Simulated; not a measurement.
# Hg6Si2O7, RPBE: a self-consistent calculation at fixed positions

Program: an electronic-structure code (development build), plane waves with its own PAW datasets. The cell matches entry 9001301 of the Crystallography Open Database, at 0.995 times its volume per atom.

## Input

Lengths are in Å, energies in eV and positions fractional. Keys for the starting density, mixing and convergence are left out.

```yaml
crystal:
  lattice:
    - [5.868432, 3.833077, 0.0]
    - [5.868432, -3.833077, 0.0]
    - [2.214648, 0.0, -5.556684]
  atoms:
    - { symbol: Hg, position: [0.114, 0.114, 0.951] }
    - { symbol: Hg, position: [0.886, 0.886, 0.049] }
    - { symbol: Hg, position: [0.3578, 0.8732, 0.4211] }
    - { symbol: Hg, position: [0.1268, 0.6422, 0.5789] }
    - { symbol: Hg, position: [0.6422, 0.1268, 0.5789] }
    - { symbol: Hg, position: [0.8732, 0.3578, 0.4211] }
    - { symbol: Si, position: [0.6491, 0.6491, 0.895] }
    - { symbol: Si, position: [0.3509, 0.3509, 0.105] }
    - { symbol: O, position: [0.303, 0.303, 0.887] }
    - { symbol: O, position: [0.697, 0.697, 0.113] }
    - { symbol: O, position: [0.479, 0.143, 0.272] }
    - { symbol: O, position: [0.857, 0.521, 0.728] }
    - { symbol: O, position: [0.521, 0.857, 0.728] }
    - { symbol: O, position: [0.143, 0.479, 0.272] }
    - { symbol: O, position: [0.5, 0.5, 0.0] }
kpoints:
  mp_grid: { grid: [3, 3, 3], shift: [0.0, 0.0, 0.0] }
magnetization:
  spin_polarized: false
scf:
  occupations: { method: methfessel_paxton, width: 0.012 }
  lower_state_search: "off"
hamiltonian:
  pseudopotentials: { kind: paw }
  xc: rpbe
basis:
  ecutwfc: 420
```

## Result

- Free energy: -88230.9402 eV per cell, -5882.0627 eV per atom (its zero depends on the PAW datasets)
- Energy extrapolated to zero smearing: -88230.9402 eV per cell
- Valence electrons: 170
- k-points at the start of the run: 10
- Spin: not polarised

Electrons near each atom are the smooth valence density's integral over a sphere (radii in Å: Hg 1.40, Si 1.40, O 0.95). The spheres may overlap, only waves up to 11 Å⁻¹ are summed, and the values aren't ionic charges.

| Atom | Electrons |
|---|---|
| Hg 1 | 18.62 |
| Hg 2 | 18.62 |
| Hg 3 | 18.60 |
| Hg 4 | 18.60 |
| Hg 5 | 18.60 |
| Hg 6 | 18.60 |
| Si 7 | 7.75 |
| Si 8 | 7.75 |
| O 9 | 5.82 |
| O 10 | 5.82 |
| O 11 | 5.82 |
| O 12 | 5.82 |
| O 13 | 5.82 |
| O 14 | 5.82 |
| O 15 | 5.99 |

Long-wave Fourier components of the smooth valence density, as its integral over the cell times exp(-iG·r), in electrons:

| h k l | d, Å | Re | Im |
|---|---|---|---|
| 0 1 0 | 6.271 | 12.3 | 0.00 |
| 1 0 0 | 6.271 | 12.3 | 0.00 |
| 0 0 1 | 5.557 | -12.6 | 0.00 |
| 1 1 0 | 5.451 | -7.48 | 0.00 |
| 1 1 1 | 4.903 | -10.5 | 0.00 |
| 0 1 1 | 4.683 | 11.7 | 0.00 |
| 1 0 1 | 4.683 | 11.7 | 0.00 |
| 1 -1 0 | 3.833 | -21.3 | 0.00 |
| 0 1 -1 | 3.779 | 10.3 | 0.00 |
| 1 0 -1 | 3.779 | 10.3 | 0.00 |
| 1 2 1 | 3.362 | -4.88 | 0.00 |
| 2 1 1 | 3.362 | -4.88 | 0.00 |
| 1 1 -1 | 3.325 | 4.72 | 0.00 |
| 1 2 0 | 3.284 | -1.74 | 0.00 |

This state isn't known to be the ground state.
